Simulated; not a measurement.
# Li, a composed functional: a self-consistent calculation at fixed positions

Program: an electronic-structure code (development build), plane waves with its own PAW datasets. The system is an isolated atom, molecule or cluster in a periodic box.

## Input

Lengths are in Å, energies in eV and positions fractional. Keys for the starting density, mixing and convergence are left out.

```yaml
crystal:
  lattice:
    - [8.288894, 0.0, 0.0]
    - [0.0, 10.049584, 0.0]
    - [0.0, 0.0, 9.54037]
  atoms:
    - { symbol: Li, position: [0.924415, 0.153567, 0.835964] }
kpoints:
  mp_grid: { grid: [1, 1, 1], shift: [0.0, 0.0, 0.0] }
magnetization:
  spin_polarized: false
scf:
  occupations: { method: fermi_dirac, width: 0.0145 }
  lower_state_search: "off"
hamiltonian:
  pseudopotentials: { kind: paw }
  xc: { exchange: r2scan, correlation: pbe }
basis:
  ecutwfc: 500
```

## Result

- Free energy: -203.2916 eV per cell, -203.2916 eV per atom (its zero depends on the PAW datasets)
- Energy extrapolated to zero smearing: -203.2815 eV per cell
- Valence electrons: 3
- k-points at the start of the run: 1
- Spin: not polarised

Electrons near each atom are the smooth valence density's integral over a sphere (radii in Å: Li 1.40). The spheres may overlap, only waves up to 11 Å⁻¹ are summed, and the values aren't ionic charges.

| Atom | Electrons |
|---|---|
| Li 1 | 2.16 |

Long-wave Fourier components of the smooth valence density, as its integral over the cell times exp(-iG·r), in electrons:

| h k l | d, Å | Re | Im |
|---|---|---|---|
| 0 1 0 | 10.050 | 1.52 | -2.19 |
| 0 0 1 | 9.540 | 1.36 | 2.26 |
| 1 0 0 | 8.289 | 2.23 | 1.15 |
| 0 1 1 | 6.919 | 2.41 | 0.16 |
| 0 1 -1 | 6.919 | -0.99 | -2.20 |
| 1 1 0 | 6.394 | 2.05 | -1.10 |
| 1 -1 0 | 6.394 | 0.30 | 2.31 |
| 1 0 1 | 6.257 | 0.15 | 2.30 |
| 1 0 -1 | 6.257 | 1.96 | -1.22 |
| 1 1 1 | 5.312 | 1.87 | 1.12 |
| 1 1 -1 | 5.312 | 0.11 | -2.17 |
| 1 -1 1 | 5.312 | -1.71 | 1.35 |
| 1 -1 -1 | 5.312 | 2.00 | 0.87 |
| 0 2 0 | 5.025 | -0.76 | -2.02 |

This state isn't known to be the ground state.
